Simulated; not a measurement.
# Rb4Sn2S6, r2SCAN: a self-consistent calculation at fixed positions

Program: an electronic-structure code (development build), plane waves with its own PAW datasets. The cell is a known structure type with other elements put in, then strained and with its atoms displaced. It was generated, and needn't be a real material.

## Input

Lengths are in Å, energies in eV and positions fractional. Keys for the starting density, mixing and convergence are left out.

```yaml
crystal:
  lattice:
    - [0.109244, 6.916518, 0.114952]
    - [6.683641, -3.351913, 0.11479]
    - [1.034141, 3.345657, -7.795067]
  atoms:
    - { symbol: Rb, position: [0.7785, 0.548341, 0.854208] }
    - { symbol: Rb, position: [0.13178, 0.416109, 0.196741] }
    - { symbol: Rb, position: [0.275403, 0.181175, 0.639328] }
    - { symbol: Rb, position: [0.732233, 0.789123, 0.340078] }
    - { symbol: Sn, position: [0.388314, 0.025566, 0.203822] }
    - { symbol: Sn, position: [0.54676, 0.953235, 0.830045] }
    - { symbol: S, position: [0.757975, 0.007682, 0.997585] }
    - { symbol: S, position: [0.227874, 0.96757, 0.000627] }
    - { symbol: S, position: [0.56602, 0.382485, 0.240594] }
    - { symbol: S, position: [0.339448, 0.578619, 0.830305] }
    - { symbol: S, position: [0.226454, 0.824584, 0.389935] }
    - { symbol: S, position: [0.766221, 0.167321, 0.599274] }
kpoints:
  mp_grid: { grid: [3, 3, 3], shift: [0.0, 0.0, 0.0] }
magnetization:
  spin_polarized: false
scf:
  occupations: { method: cold, width: 0.0301 }
  lower_state_search: "off"
hamiltonian:
  pseudopotentials: { kind: paw }
  xc: r2scan
basis:
  ecutwfc: 500
```

## Result

- Free energy: -30632.8352 eV per cell, -2552.7363 eV per atom (its zero depends on the PAW datasets)
- Energy extrapolated to zero smearing: -30632.8352 eV per cell
- Valence electrons: 100
- k-points at the start of the run: 14
- Spin: not polarised

Electrons near each atom are the smooth valence density's integral over a sphere (radii in Å: Rb 1.40, Sn 1.40, S 1.32). The spheres may overlap, only waves up to 11 Å⁻¹ are summed, and the values aren't ionic charges.

| Atom | Electrons |
|---|---|
| Rb 1 | 7.47 |
| Rb 2 | 7.48 |
| Rb 3 | 7.48 |
| Rb 4 | 7.48 |
| Sn 5 | 13.00 |
| Sn 6 | 12.75 |
| S 7 | 5.45 |
| S 8 | 5.66 |
| S 9 | 5.34 |
| S 10 | 5.29 |
| S 11 | 5.93 |
| S 12 | 5.44 |

Long-wave Fourier components of the smooth valence density, as its integral over the cell times exp(-iG·r), in electrons:

| h k l | d, Å | Re | Im |
|---|---|---|---|
| 0 0 1 | 7.872 | 13.0 | -3.62 |
| 0 1 0 | 6.705 | 21.5 | 0.31 |
| 1 0 1 | 5.830 | -15.7 | -2.28 |
| 1 -1 0 | 5.797 | -11.6 | -3.34 |
| 1 0 0 | 5.761 | -21.1 | -4.49 |
| 1 -1 1 | 5.520 | -17.2 | 0.16 |
| 0 1 1 | 5.374 | 4.04 | 3.26 |
| 0 1 -1 | 4.871 | 2.54 | 3.40 |
| 1 -1 -1 | 4.118 | 1.89 | 2.92 |
| 1 0 2 | 4.049 | 0.38 | -1.06 |
| 1 0 -1 | 3.981 | 3.14 | 2.85 |
| 0 0 2 | 3.936 | -18.7 | 7.36 |
| 1 -1 2 | 3.831 | -0.29 | 0.08 |
| 1 1 1 | 3.765 | -5.92 | -0.53 |

This state isn't known to be the ground state.
